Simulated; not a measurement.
# H2Zn2O8, LDA: a self-consistent calculation at fixed positions

Program: an electronic-structure code (development build), plane waves with its own PAW datasets. The cell is a known structure type with other elements put in, then strained and with its atoms displaced. It was generated, and needn't be a real material.

## Input

Lengths are in Å, energies in eV and positions fractional. Keys for the starting density, mixing and convergence are left out.

```yaml
crystal:
  lattice:
    - [4.336161, 0.003217, -0.01089]
    - [0.003922, 5.301421, -0.0086]
    - [-0.060344, -0.007446, 4.54327]
  atoms:
    - { symbol: H, position: [0.971194, 0.181811, 0.260221] }
    - { symbol: H, position: [0.991541, 0.830778, 0.743712] }
    - { symbol: Zn, position: [0.485431, 0.683473, 0.221509] }
    - { symbol: Zn, position: [0.511992, 0.312914, 0.745765] }
    - { symbol: O, position: [0.210872, 0.094886, 0.910858] }
    - { symbol: O, position: [0.785345, 0.103809, 0.562703] }
    - { symbol: O, position: [0.777422, 0.913915, 0.066481] }
    - { symbol: O, position: [0.205775, 0.861945, 0.444469] }
    - { symbol: O, position: [0.250379, 0.385003, 0.399278] }
    - { symbol: O, position: [0.754975, 0.368221, 0.134613] }
    - { symbol: O, position: [0.739229, 0.64484, 0.563559] }
    - { symbol: O, position: [0.26554, 0.627353, 0.901875] }
kpoints:
  mp_grid: { grid: [4, 4, 4], shift: [0.0, 0.5, 0.5] }
magnetization:
  spin_polarized: false
scf:
  occupations: { method: cold, width: 0.0233 }
  lower_state_search: "off"
hamiltonian:
  pseudopotentials: { kind: paw }
  xc: lda
basis:
  ecutwfc: 420
```

## Result

- Free energy: -10936.4621 eV per cell, -911.3718 eV per atom (its zero depends on the PAW datasets)
- Energy extrapolated to zero smearing: -10936.4621 eV per cell
- Valence electrons: 74
- k-points at the start of the run: 32
- Spin: not polarised

Electrons near each atom are the smooth valence density's integral over a sphere (radii in Å: H 0.66, Zn 1.40, O 0.95). The spheres may overlap, only waves up to 11 Å⁻¹ are summed, and the values aren't ionic charges.

| Atom | Electrons |
|---|---|
| H 1 | 0.41 |
| H 2 | 0.36 |
| Zn 3 | 12.88 |
| Zn 4 | 12.18 |
| O 5 | 5.27 |
| O 6 | 5.33 |
| O 7 | 5.29 |
| O 8 | 5.30 |
| O 9 | 5.35 |
| O 10 | 5.37 |
| O 11 | 5.35 |
| O 12 | 5.45 |

Long-wave Fourier components of the smooth valence density, as its integral over the cell times exp(-iG·r), in electrons:

| h k l | d, Å | Re | Im |
|---|---|---|---|
| 0 1 0 | 5.301 | -5.45 | 1.05 |
| 0 0 1 | 4.543 | -0.38 | -0.90 |
| 1 0 0 | 4.336 | -14.1 | 0.13 |
| 0 1 -1 | 3.455 | -11.3 | -1.92 |
| 0 1 1 | 3.444 | 12.9 | 2.90 |
| 1 1 0 | 3.358 | 13.6 | 1.30 |
| 1 -1 0 | 3.354 | 8.24 | 2.22 |
| 1 0 -1 | 3.162 | -2.89 | -0.57 |
| 1 0 1 | 3.112 | -0.60 | -1.38 |
| 1 1 -1 | 2.719 | 14.3 | -1.37 |
| 1 -1 -1 | 2.711 | -14.9 | 0.96 |
| 1 -1 1 | 2.685 | 13.9 | 3.39 |
| 1 1 1 | 2.682 | -11.9 | -2.15 |
| 0 2 0 | 2.651 | -8.36 | -0.21 |

This state isn't known to be the ground state.
